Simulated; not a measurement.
# Se4V2Na2, LDA +U with spin-orbit coupling: a self-consistent calculation at fixed positions

Program: an electronic-structure code (development build), plane waves with its own PAW datasets. The cell is a known structure type with other elements put in, at an estimated volume. It was generated, and needn't be a real material. It carries a charge of -1 e.

## Input

Lengths are in Å, energies in eV and positions fractional. Keys for the starting density, mixing and convergence are left out.

```yaml
crystal:
  lattice:
    - [1.727328, 2.991816, 0.0]
    - [-1.727328, 2.991816, 0.0]
    - [0.0, 0.0, 15.27165]
  atoms:
    - { symbol: Se, position: [0.3333, 0.3334, 0.141] }
    - { symbol: Se, position: [0.6666, 0.6667, 0.641] }
    - { symbol: Se, position: [0.3333, 0.3334, 0.359] }
    - { symbol: Se, position: [0.6667, 0.6667, 0.859] }
    - { symbol: V, position: [0.0, 0.0, 0.25], spin: 2, spin_axis: [0.5, 0.86603, 0.0] }
    - { symbol: V, position: [0.0, 0.0, 0.75], spin: 2, spin_axis: [0.5, 0.86603, 0.0] }
    - { symbol: Na, position: [0.0, 0.0, 0.0] }
    - { symbol: Na, position: [0.0, 0.0, 0.5] }
kpoints:
  mp_grid: { grid: [6, 6, 2], shift: [0.0, 0.0, 0.5] }
magnetization:
  noncollinear: true
  spin_orbit: true
scf:
  occupations: { method: fermi_dirac }
hamiltonian:
  pseudopotentials: { kind: paw_fr }
  xc: lda
  hubbard:
    projectors: all-electron-ortho-atomic
    sites: [{ species: V, l: d, u_eff: 3.19 }]
total_charge: -1
basis:
  ecutwfc: 420
```

## Result

- Free energy: -30179.1532 eV per cell, -3772.3941 eV per atom (its zero depends on the PAW datasets)
- Energy extrapolated to zero smearing: -30179.1087 eV per cell
- Valence electrons: 109
- k-points at the start of the run: 72
- Spin: spinor wavefunctions
- Total spin moment of the cell: about (2.5, 4.3, 0.0) μB

Electrons near each atom are the smooth valence density's integral over a sphere (radii in Å: Se 1.40, V 1.40, Na 1.40). The spheres may overlap, only waves up to 11 Å⁻¹ are summed, and the values aren't ionic charges. The spin moments are the program's own, under a smooth weight round each atom that overlaps its neighbours', so an atom can show some of a neighbour's spin and they needn't add up to the total.

| Atom | Electrons | Spin moment (x, y, z), μB |
|---|---|---|
| Se 1 | 15.21 | -0.04, -0.06, 0.00 |
| Se 2 | 15.21 | -0.04, -0.06, 0.00 |
| Se 3 | 15.21 | -0.04, -0.06, 0.00 |
| Se 4 | 15.21 | -0.04, -0.06, 0.00 |
| V 5 | 12.23 | 1.11, 1.92, 0.00 |
| V 6 | 12.23 | 1.11, 1.92, 0.00 |
| Na 7 | 8.36 | 0.00, 0.01, 0.00 |
| Na 8 | 8.36 | 0.00, 0.01, 0.00 |

Eigenvalues of the Hubbard occupation matrices (spin and orbital together):

- V 5 3d: 0.04 0.07 0.07 0.18 0.18 0.31 0.31 0.86 0.86 0.96
- V 6 3d: 0.04 0.07 0.07 0.18 0.18 0.31 0.31 0.86 0.86 0.96

Long-wave Fourier components of the smooth valence density, as the integral over the cell of the density times exp(-iG·r), in electrons:

| h k l | d, Å | Re | Im |
|---|---|---|---|
| 0 0 2 | 7.636 | -19.2 | 0.00 |
| 0 0 4 | 3.818 | -12.4 | 0.00 |
| 0 1 0 | 2.992 | 8.14 | 0.01 |
| 1 0 0 | 2.992 | 8.15 | 0.00 |
| 1 1 0 | 2.992 | 8.15 | 0.00 |
| 0 1 1 | 2.936 | -29.0 | 0.01 |
| 0 1 -1 | 2.936 | 29.0 | -0.01 |
| 1 0 1 | 2.936 | -29.0 | 0.00 |
| 1 0 -1 | 2.936 | 29.0 | 0.01 |
| 1 1 1 | 2.936 | 29.0 | 0.00 |
| 1 1 -1 | 2.936 | -29.0 | 0.01 |
| 0 1 2 | 2.786 | 1.18 | 0.00 |
| 0 1 -2 | 2.786 | 1.18 | 0.00 |
| 1 0 2 | 2.786 | 1.17 | 0.01 |

This state isn't known to be the ground state.
